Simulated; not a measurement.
# I2Sr4N2, a composed functional: a self-consistent calculation at fixed positions

Program: an electronic-structure code (development build), plane waves with its own PAW datasets. The cell is disordered. It was generated, and needn't be a real material.

## Input

Lengths are in Å, energies in eV and positions fractional. Keys for the starting density, mixing and convergence are left out.

```yaml
crystal:
  lattice:
    - [5.855496, -0.444875, 1.586805]
    - [-0.133156, 6.45268, 0.598572]
    - [-1.108226, -0.267226, 5.925595]
  atoms:
    - { symbol: I, position: [0.214206, 0.504264, 0.877358] }
    - { symbol: I, position: [0.338581, 0.131745, 0.579739] }
    - { symbol: Sr, position: [0.988102, 0.438858, 0.4115] }
    - { symbol: Sr, position: [0.521691, 0.673834, 0.265221] }
    - { symbol: Sr, position: [0.168697, 0.037795, 0.095186] }
    - { symbol: Sr, position: [0.831646, 0.890714, 0.677173] }
    - { symbol: "N", position: [0.618361, 0.513477, 0.853843] }
    - { symbol: "N", position: [0.856821, 0.312848, 0.84915] }
kpoints:
  mp_grid: { grid: [3, 3, 3], shift: [0.0, 0.5, 0.0] }
magnetization:
  spin_polarized: false
scf:
  occupations: { method: fermi_dirac }
  lower_state_search: "off"
hamiltonian:
  pseudopotentials: { kind: paw }
  xc: { exchange: r2scan, correlation: pbesol }
basis:
  ecutwfc: 500
```

## Result

- Free energy: -30092.2557 eV per cell, -3761.5320 eV per atom (its zero depends on the PAW datasets)
- Energy extrapolated to zero smearing: -30092.1833 eV per cell
- Valence electrons: 84
- k-points at the start of the run: 14
- Spin: not polarised

Electrons near each atom are the smooth valence density's integral over a sphere (radii in Å: I 1.40, Sr 1.40, N 1.02). The spheres may overlap, only waves up to 11 Å⁻¹ are summed, and the values aren't ionic charges.

| Atom | Electrons |
|---|---|
| I 1 | 15.15 |
| I 2 | 15.20 |
| Sr 3 | 8.08 |
| Sr 4 | 8.05 |
| Sr 5 | 8.06 |
| Sr 6 | 8.03 |
| N 7 | 4.46 |
| N 8 | 4.46 |

Long-wave Fourier components of the smooth valence density, as its integral over the cell times exp(-iG·r), in electrons:

| h k l | d, Å | Re | Im |
|---|---|---|---|
| 0 1 0 | 6.456 | -8.48 | -7.11 |
| 1 0 0 | 6.046 | 2.88 | -18.1 |
| 0 0 1 | 6.004 | -1.10 | 15.5 |
| 1 -1 0 | 4.583 | 7.86 | 3.60 |
| 0 1 1 | 4.526 | -4.90 | 2.41 |
| 1 0 1 | 4.457 | 5.88 | -1.06 |
| 0 1 -1 | 4.278 | -19.6 | 7.49 |
| 1 1 0 | 4.261 | -13.1 | -5.17 |
| 1 0 -1 | 4.087 | 1.89 | -4.99 |
| 1 -1 1 | 3.689 | -0.26 | 12.3 |
| 1 1 1 | 3.648 | 0.86 | -2.34 |
| 1 -1 -1 | 3.599 | 0.06 | 10.1 |
| 1 1 -1 | 3.324 | 30.6 | 6.14 |
| 0 2 0 | 3.228 | 16.6 | -7.62 |

This state isn't known to be the ground state.
